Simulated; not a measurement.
# ScO2Cu, a composed functional: a self-consistent calculation at fixed positions

Program: an electronic-structure code (development build), plane waves with its own PAW datasets. The cell is strained, with displaced atoms. It was generated, and needn't be a real material.

## Input

Lengths are in Å, energies in eV and positions fractional. Keys for the starting density, mixing and convergence are left out.

```yaml
crystal:
  lattice:
    - [1.621421, 2.812695, -0.004422]
    - [-1.628048, 2.816521, 0.002666]
    - [-1.638397, 0.938316, 5.766369]
  atoms:
    - { symbol: Sc, position: [0.530511, 0.9525, 0.517692], spin: 0.0 }
    - { symbol: O, position: [0.100975, 0.785805, 0.320449], spin: 0.0 }
    - { symbol: O, position: [0.904275, 0.210837, 0.688419], spin: 0.0 }
    - { symbol: Cu, position: [0.018708, 0.988799, 0.005219], spin: 1.0 }
kpoints:
  mp_grid: { grid: [4, 4, 2], shift: [0, 0, 0] }
magnetization:
  spin_polarized: true
scf:
  occupations: { method: fermi_dirac }
hamiltonian:
  pseudopotentials: { kind: paw }
  xc:
    exchange: pbe
    correlation: pbe
    exx: { coeff: 0.35, omega: 0.225 }
basis:
  ecutwfc: 420
```

## Result

The hybrid ran on the mesh above. Its free energy and density were then corrected to a 6×7×3 mesh, by adding the change that a PBE run showed between the two meshes.

- Free energy: -9899.2990 eV per cell, -2474.8247 eV per atom (its zero depends on the PAW datasets)
- Valence electrons: 42
- k-points at the start of the run: 20
- Spin: collinear, with every site's spin moment under 0.01 μB

Electrons near each atom are the smooth valence density's integral over a sphere (radii in Å: Sc 1.40, O 0.95, Cu 1.40). The spheres may overlap, only waves up to 11 Å⁻¹ are summed, and the values aren't ionic charges.

| Atom | Electrons |
|---|---|
| Sc 1 | 9.78 |
| O 2 | 5.79 |
| O 3 | 5.84 |
| Cu 4 | 19.10 |

Long-wave Fourier components of the smooth valence density, as its integral over the cell times exp(-iG·r), in electrons:

| h k l | d, Å | Re | Im |
|---|---|---|---|
| 0 0 1 | 5.763 | 3.96 | 0.51 |
| 0 0 2 | 2.881 | 14.3 | -1.93 |
| 0 1 1 | 2.782 | 15.3 | -0.68 |
| 1 1 0 | 2.778 | 14.8 | -1.33 |
| 1 0 0 | 2.773 | 15.3 | -0.64 |
| 1 0 -1 | 2.677 | 21.0 | -1.61 |
| 1 1 1 | 2.676 | 21.9 | -1.20 |
| 0 1 0 | 2.676 | 21.1 | 2.63 |
| 0 1 2 | 2.364 | 11.3 | 0.76 |
| 1 1 -1 | 2.359 | 11.0 | 0.74 |
| 1 0 1 | 2.352 | 11.0 | -3.12 |
| 1 0 -2 | 2.186 | 0.99 | -1.07 |
| 1 1 2 | 2.182 | 0.85 | -0.41 |
| 0 1 -1 | 2.180 | 1.29 | -0.80 |

This state isn't known to be the ground state.
